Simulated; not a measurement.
# Cl6Ir2, HSE06: a self-consistent calculation at fixed positions

Program: an electronic-structure code (development build), plane waves with its own PAW datasets. The cell is a known structure type with other elements put in, then strained and with its atoms displaced. It was generated, and needn't be a real material.

## Input

Lengths are in Å, energies in eV and positions fractional. Keys for the starting density, mixing and convergence are left out.

```yaml
crystal:
  lattice:
    - [2.939929, 5.19016, 0.06802]
    - [3.071863, -5.266375, 0.027105]
    - [1.912624, -0.048022, -5.702032]
  atoms:
    - { symbol: Cl, position: [0.247207, 0.243832, 0.777588] }
    - { symbol: Cl, position: [0.785822, 0.804545, 0.209598] }
    - { symbol: Cl, position: [0.424767, 0.07693, 0.210109] }
    - { symbol: Cl, position: [0.884032, 0.573989, 0.819055] }
    - { symbol: Cl, position: [0.585379, 0.891974, 0.801954] }
    - { symbol: Cl, position: [0.065323, 0.419163, 0.211062] }
    - { symbol: Ir, position: [0.158169, 0.813376, 0.010477] }
    - { symbol: Ir, position: [0.841936, 0.208142, 0.995859] }
kpoints:
  mp_grid: { grid: [2, 2, 2], shift: [0, 0, 0] }
magnetization:
  spin_polarized: false
scf:
  occupations: { method: fermi_dirac }
hamiltonian:
  pseudopotentials: { kind: paw }
  xc: hse06
basis:
  ecutwfc: 420
```

## Result

The hybrid ran on the mesh above. Its free energy and density were then corrected to a 4×4×3 mesh, by adding the change that a PBE run showed between the two meshes.

- Free energy: -30358.0741 eV per cell, -3794.7593 eV per atom (its zero depends on the PAW datasets)
- Valence electrons: 76
- k-points at the start of the run: 8
- Spin: not polarised

Electrons near each atom are the smooth valence density's integral over a sphere (radii in Å: Cl 1.28, Ir 1.40). The spheres may overlap, only waves up to 11 Å⁻¹ are summed, and the values aren't ionic charges.

| Atom | Electrons |
|---|---|
| Cl 1 | 6.22 |
| Cl 2 | 6.31 |
| Cl 3 | 6.41 |
| Cl 4 | 6.58 |
| Cl 5 | 6.29 |
| Cl 6 | 6.60 |
| Ir 7 | 16.27 |
| Ir 8 | 16.45 |

Long-wave Fourier components of the smooth valence density, as its integral over the cell times exp(-iG·r), in electrons:

| h k l | d, Å | Re | Im |
|---|---|---|---|
| 0 0 1 | 5.731 | 38.2 | -0.92 |
| 1 -1 0 | 5.227 | -16.5 | -0.69 |
| 0 1 0 | 5.070 | 10.4 | -0.23 |
| 1 0 0 | 4.979 | 15.6 | 1.60 |
| 0 1 1 | 4.445 | 9.18 | -1.57 |
| 1 0 1 | 4.359 | 13.6 | -0.55 |
| 1 -1 -1 | 3.878 | -14.7 | -3.85 |
| 1 -1 1 | 3.846 | -15.8 | 1.21 |
| 0 1 -1 | 3.370 | 5.97 | 2.05 |
| 1 0 -1 | 3.353 | 12.9 | 2.91 |
| 1 -2 0 | 3.006 | -16.0 | -2.22 |
| 2 -1 0 | 2.949 | -18.9 | -1.29 |
| 1 1 1 | 2.943 | 16.5 | -2.03 |
| 0 0 2 | 2.866 | 2.80 | 0.03 |

This state isn't known to be the ground state.
